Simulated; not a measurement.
# GaHGeCa, LDA with spin-orbit coupling: a self-consistent calculation at fixed positions

Program: an electronic-structure code (development build), plane waves with its own PAW datasets. The cell is strained, with displaced atoms. It was generated, and needn't be a real material.

## Input

Lengths are in Å, energies in eV and positions fractional. Keys for the starting density, mixing and convergence are left out.

```yaml
crystal:
  lattice:
    - [2.136983, 3.68186, -0.050541]
    - [-2.118227, 3.671032, -0.077566]
    - [0.031247, -0.08552, 4.917424]
  atoms:
    - { symbol: Ga, position: [0.679071, 0.659005, 0.527585] }
    - { symbol: H, position: [0.657058, 0.644315, 0.921309] }
    - { symbol: Ge, position: [0.341817, 0.322779, 0.419509] }
    - { symbol: Ca, position: [0.985724, 0.047812, 0.016047] }
kpoints:
  mp_grid: { grid: [5, 5, 4], shift: [0.0, 0.5, 0.5] }
magnetization:
  noncollinear: true
  spin_orbit: true
scf:
  occupations: { method: fermi_dirac }
hamiltonian:
  pseudopotentials: { kind: paw_fr }
  xc: lda
basis:
  ecutwfc: 420
```

## Result

- Free energy: -9712.7579 eV per cell, -2428.1895 eV per atom (its zero depends on the PAW datasets)
- Energy extrapolated to zero smearing: -9712.7552 eV per cell
- Valence electrons: 38
- k-points at the start of the run: 50
- Spin: spinor wavefunctions, with every site's spin moment under 0.01 μB

Electrons near each atom are the smooth valence density's integral over a sphere (radii in Å: Ga 1.40, H 0.66, Ge 1.40, Ca 1.40). The spheres may overlap, only waves up to 11 Å⁻¹ are summed, and the values aren't ionic charges.

| Atom | Electrons |
|---|---|
| Ga 1 | 12.15 |
| H 2 | 0.61 |
| Ge 3 | 13.08 |
| Ca 4 | 8.40 |

Long-wave Fourier components of the smooth valence density, as its integral over the cell times exp(-iG·r), in electrons:

| h k l | d, Å | Re | Im |
|---|---|---|---|
| 0 0 1 | 4.915 | -13.0 | -4.27 |
| 1 0 0 | 3.691 | -4.26 | 1.22 |
| 1 1 0 | 3.675 | -4.77 | -1.36 |
| 0 1 0 | 3.674 | -4.55 | -2.60 |
| 1 1 -1 | 2.994 | 8.68 | -2.37 |
| 0 1 -1 | 2.984 | 19.4 | -1.56 |
| 1 0 -1 | 2.961 | 19.1 | -1.11 |
| 1 0 1 | 2.942 | 7.94 | 1.18 |
| 0 1 1 | 2.903 | 7.31 | -0.60 |
| 1 1 1 | 2.895 | 19.4 | -0.44 |
| 0 0 2 | 2.457 | 17.0 | 4.00 |
| 2 1 0 | 2.128 | 19.1 | -1.43 |
| 1 -1 0 | 2.127 | 18.8 | -0.39 |
| 1 2 0 | 2.118 | 18.6 | -0.99 |

This state isn't known to be the ground state.
